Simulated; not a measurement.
# SmTe, PBE: a self-consistent calculation at fixed positions

Program: an electronic-structure code (development build), plane waves with its own PAW datasets. The cell is a known structure type with other elements put in, then strained and with its atoms displaced. It was generated, and needn't be a real material.

## Input

Lengths are in Å, energies in eV and positions fractional. Keys for the starting density, mixing and convergence are left out.

```yaml
crystal:
  lattice:
    - [2.000436, 3.455352, 0.004338]
    - [-2.07329, 3.497414, -0.023242]
    - [0.028305, -0.011202, 4.14788]
  atoms:
    - { symbol: Sm, position: [0.341381, 0.381628, 0.529841] }
    - { symbol: Te, position: [0.946559, 0.061026, 0.03061] }
kpoints:
  mp_grid: { grid: [5, 5, 4], shift: [0.0, 0.0, 0.5] }
magnetization:
  spin_polarized: false
scf:
  occupations: { method: fermi_dirac }
  lower_state_search: "off"
hamiltonian:
  pseudopotentials: { kind: paw }
  xc: pbe
basis:
  ecutwfc: 420
```

## Result

- Free energy: -15222.5563 eV per cell, -7611.2781 eV per atom (its zero depends on the PAW datasets)
- Energy extrapolated to zero smearing: -15222.1405 eV per cell
- Valence electrons: 32
- k-points at the start of the run: 50
- Spin: not polarised

Electrons near each atom are the smooth valence density's integral over a sphere (radii in Å: Sm 1.40, Te 1.40). The spheres may overlap, only waves up to 11 Å⁻¹ are summed, and the values aren't ionic charges.

| Atom | Electrons |
|---|---|
| Sm 1 | 13.78 |
| Te 2 | 14.30 |

Long-wave Fourier components of the smooth valence density, as the integral over the cell of the density times exp(-iG·r), in electrons:

| h k l | d, Å | Re | Im |
|---|---|---|---|
| 0 0 1 | 4.148 | 0.74 | -0.20 |
| 0 1 0 | 3.546 | 2.59 | -10.9 |
| 1 0 0 | 3.483 | 4.66 | -4.81 |
| 1 1 0 | 3.476 | 8.95 | 9.30 |
| 0 1 -1 | 2.715 | 13.0 | 4.69 |
| 1 0 1 | 2.679 | 13.6 | 6.81 |
| 0 1 1 | 2.676 | 13.6 | -0.48 |
| 1 1 -1 | 2.671 | 11.0 | -6.02 |
| 1 1 1 | 2.657 | 7.95 | -9.65 |
| 1 0 -1 | 2.655 | 10.0 | 11.3 |
| 0 0 2 | 2.074 | 10.8 | -4.33 |
| 1 -1 0 | 2.036 | 9.73 | 5.35 |
| 1 2 0 | 2.032 | 9.76 | -5.80 |
| 2 1 0 | 1.996 | 10.4 | -0.34 |

This state isn't known to be the ground state. Spin polarisation was switched off, and a magnetic state may lie much lower.
